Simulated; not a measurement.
# DyTe, a composed functional +U: a self-consistent calculation at fixed positions

Program: an electronic-structure code (development build), plane waves with its own PAW datasets. The cell matches entry 9008626 of the Crystallography Open Database, at 1.018 times its volume per atom.

## Input

Lengths are in Å, energies in eV and positions fractional. Keys for the starting density, mixing and convergence are left out.

```yaml
crystal:
  lattice:
    - [0.0, 3.063758, 3.063758]
    - [3.063758, 0.0, 3.063758]
    - [3.063758, 3.063758, 0.0]
  atoms:
    - { symbol: Dy, position: [0.0, 0.0, 0.0] }
    - { symbol: Te, position: [0.5, 0.5, 0.5] }
kpoints:
  mp_grid: { grid: [5, 5, 5], shift: [0.0, 0.0, 0.0] }
magnetization:
  spin_polarized: false
scf:
  occupations: { method: fermi_dirac }
hamiltonian:
  pseudopotentials: { kind: paw }
  xc:
    exchange: { pbe: { weight: 1.0, kappa: 0.511, mu: 0.2502 } }
    correlation: lyp
  hubbard:
    projectors: all-electron-ortho-atomic
    sites: [{ species: Te, l: p, u_eff: 1.12 }]
basis:
  ecutwfc: 420
```

## Result

- Free energy: -17608.8985 eV per cell, -8804.4492 eV per atom (its zero depends on the PAW datasets)
- Energy extrapolated to zero smearing: -17608.5823 eV per cell
- Valence electrons: 36
- k-points at the start of the run: 63 (the crystal's symmetry wasn't imposed)
- Spin: not polarised

Electrons near each atom are the smooth valence density's integral over a sphere (radii in Å: Dy 1.40, Te 1.40). The spheres may overlap, only waves up to 11 Å⁻¹ are summed, and the values aren't ionic charges.

| Atom | Electrons |
|---|---|
| Dy 1 | 17.96 |
| Te 2 | 14.38 |

Eigenvalues of the Hubbard occupation matrices (for one spin):

- Te 2 5p: 0.75 0.75 0.75

Long-wave Fourier components of the smooth valence density, as its integral over the cell times exp(-iG·r), in electrons:

| h k l | d, Å | Re | Im |
|---|---|---|---|
| 0 0 1 | 3.538 | 3.29 | 0.00 |
| 0 1 0 | 3.538 | 3.29 | 0.00 |
| 1 0 0 | 3.538 | 3.29 | 0.00 |
| 1 1 1 | 3.538 | 3.29 | 0.00 |
| 0 1 1 | 3.064 | 22.5 | 0.00 |
| 1 0 1 | 3.064 | 22.5 | 0.00 |
| 1 1 0 | 3.064 | 22.5 | 0.00 |
| 0 1 -1 | 2.166 | 16.2 | 0.00 |
| 1 0 -1 | 2.166 | 16.2 | 0.00 |
| 1 1 2 | 2.166 | 16.2 | 0.00 |
| 1 2 1 | 2.166 | 16.2 | 0.00 |
| 1 -1 0 | 2.166 | 16.2 | 0.00 |
| 2 1 1 | 2.166 | 16.2 | 0.00 |
| 0 1 2 | 1.847 | 2.59 | 0.00 |

This state isn't known to be the ground state.
